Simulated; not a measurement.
# Li4Fe2Si2O8, PBE: a self-consistent calculation at fixed positions

Program: an electronic-structure code (development build), plane waves with its own PAW datasets. The cell is a slab in vacuum. It was generated, and needn't be a real material.

## Input

Lengths are in Å, energies in eV and positions fractional. Keys for the starting density, mixing and convergence are left out.

```yaml
crystal:
  lattice:
    - [6.224808, 0.0, 0.0]
    - [0.01473, 5.354292, 0.0]
    - [0.0, 0.0, 16.950657]
  atoms:
    - { symbol: Li, position: [0.236862, 0.330774, 0.100199] }
    - { symbol: Li, position: [0.256037, 0.684549, 0.243832] }
    - { symbol: Li, position: [0.767462, 0.328054, 0.097439] }
    - { symbol: Li, position: [0.74672, 0.667659, 0.242237] }
    - { symbol: Fe, position: [0.472833, 0.816916, 0.085979] }
    - { symbol: Fe, position: [0.981429, 0.182394, 0.237879] }
    - { symbol: Si, position: [0.002266, 0.816679, 0.089806] }
    - { symbol: Si, position: [0.503558, 0.190375, 0.234795] }
    - { symbol: O, position: [0.189777, 0.708999, 0.069885] }
    - { symbol: O, position: [0.282489, 0.312288, 0.204152] }
    - { symbol: O, position: [0.792751, 0.690001, 0.064829] }
    - { symbol: O, position: [0.739574, 0.323997, 0.208172] }
    - { symbol: O, position: [0.976995, 0.115209, 0.068294] }
    - { symbol: O, position: [0.497621, 0.856195, 0.209594] }
    - { symbol: O, position: [0.492966, 0.175684, 0.046985] }
    - { symbol: O, position: [0.99398, 0.835948, 0.202561] }
kpoints:
  mp_grid: { grid: [3, 4, 1], shift: [0.0, 0.5, 0.0] }
magnetization:
  spin_polarized: false
scf:
  occupations: { method: fermi_dirac }
  lower_state_search: "off"
hamiltonian:
  pseudopotentials: { kind: paw }
  xc: pbe
basis:
  ecutwfc: 420
```

## Result

- Free energy: -15590.4166 eV per cell, -974.4010 eV per atom (its zero depends on the PAW datasets)
- Energy extrapolated to zero smearing: -15590.0821 eV per cell
- Valence electrons: 100
- k-points at the start of the run: 6
- Spin: not polarised

Electrons near each atom are the smooth valence density's integral over a sphere (radii in Å: Li 1.40, Fe 1.40, Si 1.40, O 0.95). The spheres may overlap, only waves up to 11 Å⁻¹ are summed, and the values aren't ionic charges.

| Atom | Electrons |
|---|---|
| Li 1 | 3.68 |
| Li 2 | 3.37 |
| Li 3 | 3.91 |
| Li 4 | 3.50 |
| Fe 5 | 15.55 |
| Fe 6 | 15.98 |
| Si 7 | 8.49 |
| Si 8 | 5.24 |
| O 9 | 6.08 |
| O 10 | 5.82 |
| O 11 | 5.83 |
| O 12 | 5.85 |
| O 13 | 5.77 |
| O 14 | 5.67 |
| O 15 | 5.41 |
| O 16 | 5.68 |

Long-wave Fourier components of the smooth valence density, as its integral over the cell times exp(-iG·r), in electrons:

| h k l | d, Å | Re | Im |
|---|---|---|---|
| 0 0 1 | 16.951 | 52.0 | -70.8 |
| 0 0 2 | 8.475 | -16.6 | -53.5 |
| 1 0 0 | 6.225 | 2.62 | 0.37 |
| 1 0 1 | 5.843 | -4.75 | -7.69 |
| 1 0 -1 | 5.843 | -6.55 | 5.33 |
| 0 0 3 | 5.650 | -15.1 | -5.52 |
| 0 1 0 | 5.354 | 14.2 | 0.61 |
| 0 1 1 | 5.106 | 2.72 | 0.02 |
| 0 1 -1 | 5.106 | 12.8 | 18.9 |
| 1 0 2 | 5.017 | -15.0 | 2.07 |
| 1 0 -2 | 5.017 | -11.9 | -6.57 |
| 0 1 2 | 4.527 | 7.81 | 9.26 |
| 0 1 -2 | 4.527 | -9.84 | 23.5 |
| 0 0 4 | 4.238 | 16.1 | -11.4 |

This state isn't known to be the ground state.
